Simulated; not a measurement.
# PdSn2, r2SCAN0: a self-consistent calculation at fixed positions

Program: an electronic-structure code (development build), plane waves with its own PAW datasets. The cell is a known structure type with other elements put in, at an estimated volume. It was generated, and needn't be a real material.

## Input

Lengths are in Å, energies in eV and positions fractional. Keys for the starting density, mixing and convergence are left out.

```yaml
crystal:
  lattice:
    - [0.0, 3.153796, 3.153796]
    - [3.153796, 0.0, 3.153796]
    - [3.153796, 3.153796, 0.0]
  atoms:
    - { symbol: Pd, position: [0.0, 0.0, 0.0], spin: 1.0 }
    - { symbol: Sn, position: [0.25, 0.25, 0.25] }
    - { symbol: Sn, position: [0.75, 0.75, 0.75] }
kpoints:
  mp_grid: { grid: [3, 3, 3], shift: [0, 0, 0] }
magnetization:
  spin_polarized: true
scf:
  occupations: { method: fermi_dirac }
hamiltonian:
  pseudopotentials: { kind: paw }
  xc: r2scan0
basis:
  ecutwfc: 500
```

## Result

The hybrid ran on the mesh above. Its free energy and density were then corrected to a 5×5×5 mesh, by adding the change that an r2SCAN run showed between the two meshes.

- Free energy: -19062.6939 eV per cell, -6354.2313 eV per atom (its zero depends on the PAW datasets)
- Valence electrons: 46
- Spin: collinear
- Total spin moment of the cell: about -0.3 μB

Electrons near each atom are the smooth valence density's integral over a sphere (radii in Å: Pd 1.40, Sn 1.40). The spheres may overlap, only waves up to 11 Å⁻¹ are summed, and the values aren't ionic charges. The spin moments are the program's own, from other spheres that don't overlap.

| Atom | Electrons | Spin moment, μB |
|---|---|---|
| Pd 1 | 17.65 | -0.03 |
| Sn 2 | 12.32 | -0.04 |
| Sn 3 | 12.32 | -0.04 |

Long-wave Fourier components of the smooth valence density, as the integral over the cell of the density times exp(-iG·r), in electrons:

| h k l | d, Å | Re | Im |
|---|---|---|---|
| 0 0 1 | 3.642 | 13.4 | 0.00 |
| 0 1 0 | 3.642 | 13.4 | 0.00 |
| 1 0 0 | 3.642 | 13.4 | 0.00 |
| 1 1 1 | 3.642 | 13.4 | 0.00 |
| 0 1 1 | 3.154 | -4.83 | 0.00 |
| 1 0 1 | 3.154 | -4.83 | 0.00 |
| 1 1 0 | 3.154 | -4.83 | 0.00 |
| 0 1 -1 | 2.230 | 20.6 | 0.00 |
| 1 0 -1 | 2.230 | 20.6 | 0.00 |
| 1 1 2 | 2.230 | 20.6 | 0.00 |
| 1 2 1 | 2.230 | 20.5 | 0.00 |
| 1 -1 0 | 2.230 | 20.5 | 0.00 |
| 2 1 1 | 2.230 | 20.5 | 0.00 |
| 0 1 2 | 1.902 | 6.75 | 0.00 |

This state isn't known to be the ground state. The atoms' spin moments are those before the correction to the finer mesh.
